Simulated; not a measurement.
# IrInSr2O6, PBE +U: a self-consistent calculation at fixed positions

Program: an electronic-structure code (development build), plane waves with its own PAW datasets. The cell is a known structure type with other elements put in, at an estimated volume. It was generated, and needn't be a real material.

## Input

Lengths are in Å, energies in eV and positions fractional. Keys for the starting density, mixing and convergence are left out.

```yaml
crystal:
  lattice:
    - [0.0, 4.11754371, 4.11754371]
    - [4.11754371, 0.0, 4.11754371]
    - [4.11754371, 4.11754371, 0.0]
  atoms:
    - { symbol: Ir, position: [0.0, 0.0, 0.0], spin: 4.0 }
    - { symbol: In, position: [0.5, 0.5, 0.5] }
    - { symbol: Sr, position: [0.25, 0.25, 0.25] }
    - { symbol: Sr, position: [0.75, 0.75, 0.75] }
    - { symbol: O, position: [0.762292298, 0.237707702, 0.237707702] }
    - { symbol: O, position: [0.237707702, 0.762292298, 0.762292298] }
    - { symbol: O, position: [0.237707702, 0.762292298, 0.237707702] }
    - { symbol: O, position: [0.762292298, 0.237707702, 0.762292298] }
    - { symbol: O, position: [0.237707702, 0.237707702, 0.762292298] }
    - { symbol: O, position: [0.762292298, 0.762292298, 0.237707702] }
kpoints:
  mp_grid: { grid: [4, 4, 4], shift: [0.0, 0.0, 0.0] }
magnetization:
  spin_polarized: true
scf:
  occupations: { method: fermi_dirac, width: 0.0193 }
hamiltonian:
  pseudopotentials: { kind: paw }
  xc: pbe
  hubbard:
    projectors: all-electron-ortho-atomic
    sites: [{ species: Ir, l: d, u_eff: 1.21 }]
basis:
  ecutwfc: 420
```

## Result

- Free energy: -28027.9639 eV per cell, -2802.7964 eV per atom (its zero depends on the PAW datasets)
- Energy extrapolated to zero smearing: -28027.9604 eV per cell
- Valence electrons: 86
- k-points at the start of the run: 8
- Spin: collinear
- Total spin moment of the cell: about 2.0 μB

Electrons near each atom are the smooth valence density's integral over a sphere (radii in Å: Ir 1.40, In 1.40, Sr 1.40, O 0.95). The spheres may overlap, only waves up to 11 Å⁻¹ are summed, and the values aren't ionic charges. The spin moments are the program's own, from other spheres that don't overlap.

| Atom | Electrons | Spin moment, μB |
|---|---|---|
| Ir 1 | 16.68 | 0.80 |
| In 2 | 11.63 | 0.00 |
| Sr 3 | 7.96 | 0.01 |
| Sr 4 | 7.96 | 0.01 |
| O 5 | 5.69 | 0.12 |
| O 6 | 5.69 | 0.12 |
| O 7 | 5.69 | 0.12 |
| O 8 | 5.69 | 0.12 |
| O 9 | 5.69 | 0.12 |
| O 10 | 5.69 | 0.12 |

Eigenvalues of the Hubbard occupation matrices (spin up; spin down):

- Ir 1 5d: 0.48 0.48 0.99 0.99 0.99; 0.46 0.46 0.66 0.66 0.66

Long-wave Fourier components of the smooth valence density, as the integral over the cell of the density times exp(-iG·r), in electrons:

| h k l | d, Å | Re | Im |
|---|---|---|---|
| 0 0 1 | 4.755 | 5.74 | 0.00 |
| 0 1 0 | 4.755 | 5.74 | 0.00 |
| 1 0 0 | 4.755 | 5.74 | 0.00 |
| 1 1 1 | 4.755 | 5.74 | 0.00 |
| 0 1 1 | 4.117 | 19.6 | 0.00 |
| 1 0 1 | 4.117 | 19.6 | 0.00 |
| 1 1 0 | 4.117 | 19.6 | 0.00 |
| 0 1 -1 | 2.912 | 16.9 | 0.00 |
| 1 0 -1 | 2.912 | 16.9 | 0.00 |
| 1 1 2 | 2.912 | 16.9 | 0.00 |
| 1 2 1 | 2.912 | 16.9 | 0.00 |
| 1 -1 0 | 2.912 | 16.9 | 0.00 |
| 2 1 1 | 2.912 | 16.9 | 0.00 |
| 0 1 2 | 2.483 | 1.02 | 0.00 |

This state isn't known to be the ground state.
